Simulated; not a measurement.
# Zr6Y2Fe, r2SCAN: a self-consistent calculation at fixed positions

Program: an electronic-structure code (development build), plane waves with its own PAW datasets. The cell is a known structure type with other elements put in, then strained and with its atoms displaced. It was generated, and needn't be a real material.

## Input

Lengths are in Å, energies in eV and positions fractional. Keys for the starting density, mixing and convergence are left out.

```yaml
crystal:
  lattice:
    - [8.124937, -0.045336, -0.032974]
    - [-4.10173, 7.258799, 0.103256]
    - [-0.013989, 0.042506, 3.383956]
  atoms:
    - { symbol: Zr, position: [0.246714, 0.990146, 0.490345] }
    - { symbol: Zr, position: [0.754673, 0.746855, 0.497497] }
    - { symbol: Zr, position: [0.997903, 0.255554, 0.497322] }
    - { symbol: "Y", position: [0.340994, 0.66811, 0.512261] }
    - { symbol: "Y", position: [0.670038, 0.339712, 0.509293] }
    - { symbol: Fe, position: [0.005222, 0.007123, 0.005587] }
    - { symbol: Zr, position: [0.60255, 0.002694, 0.006967] }
    - { symbol: Zr, position: [0.396932, 0.396478, 0.01089] }
    - { symbol: Zr, position: [0.000929, 0.606663, 0.000368] }
kpoints:
  mp_grid: { grid: [3, 3, 5], shift: [0.0, 0.5, 0.5] }
magnetization:
  spin_polarized: false
scf:
  occupations: { method: methfessel_paxton, width: 0.0471 }
  lower_state_search: "off"
hamiltonian:
  pseudopotentials: { kind: paw }
  xc: r2scan
basis:
  ecutwfc: 500
```

## Result

- Free energy: -37373.1821 eV per cell, -4152.5758 eV per atom (its zero depends on the PAW datasets)
- Energy extrapolated to zero smearing: -37373.1822 eV per cell
- Valence electrons: 110
- k-points at the start of the run: 23
- Spin: not polarised

Electrons near each atom are the smooth valence density's integral over a sphere (radii in Å: Zr 1.40, Y 1.40, Fe 1.40). The spheres may overlap, only waves up to 11 Å⁻¹ are summed, and the values aren't ionic charges.

| Atom | Electrons |
|---|---|
| Zr 1 | 10.02 |
| Zr 2 | 10.00 |
| Zr 3 | 10.00 |
| Y 4 | 9.23 |
| Y 5 | 9.24 |
| Fe 6 | 15.84 |
| Zr 7 | 10.03 |
| Zr 8 | 10.05 |
| Zr 9 | 10.06 |

Long-wave Fourier components of the smooth valence density, as its integral over the cell times exp(-iG·r), in electrons:

| h k l | d, Å | Re | Im |
|---|---|---|---|
| 0 1 0 | 7.234 | 9.12 | 0.20 |
| 1 -1 0 | 7.117 | 9.33 | -0.59 |
| 1 0 0 | 7.051 | 10.1 | -0.11 |
| 1 -2 0 | 4.167 | 7.19 | 1.64 |
| 1 1 0 | 4.128 | 9.65 | -0.09 |
| 2 -1 0 | 4.062 | 9.35 | -2.18 |
| 0 2 0 | 3.617 | 10.1 | -0.06 |
| 2 -2 0 | 3.558 | 9.53 | -0.24 |
| 2 0 0 | 3.526 | 10.4 | -0.18 |
| 0 0 1 | 3.383 | 0.20 | -1.03 |
| 0 1 1 | 3.094 | 7.74 | -2.13 |
| 1 -1 -1 | 3.078 | 7.96 | 1.22 |
| 1 0 1 | 3.056 | 7.00 | -1.09 |
| 1 0 -1 | 3.044 | 7.59 | -0.34 |

This state isn't known to be the ground state.
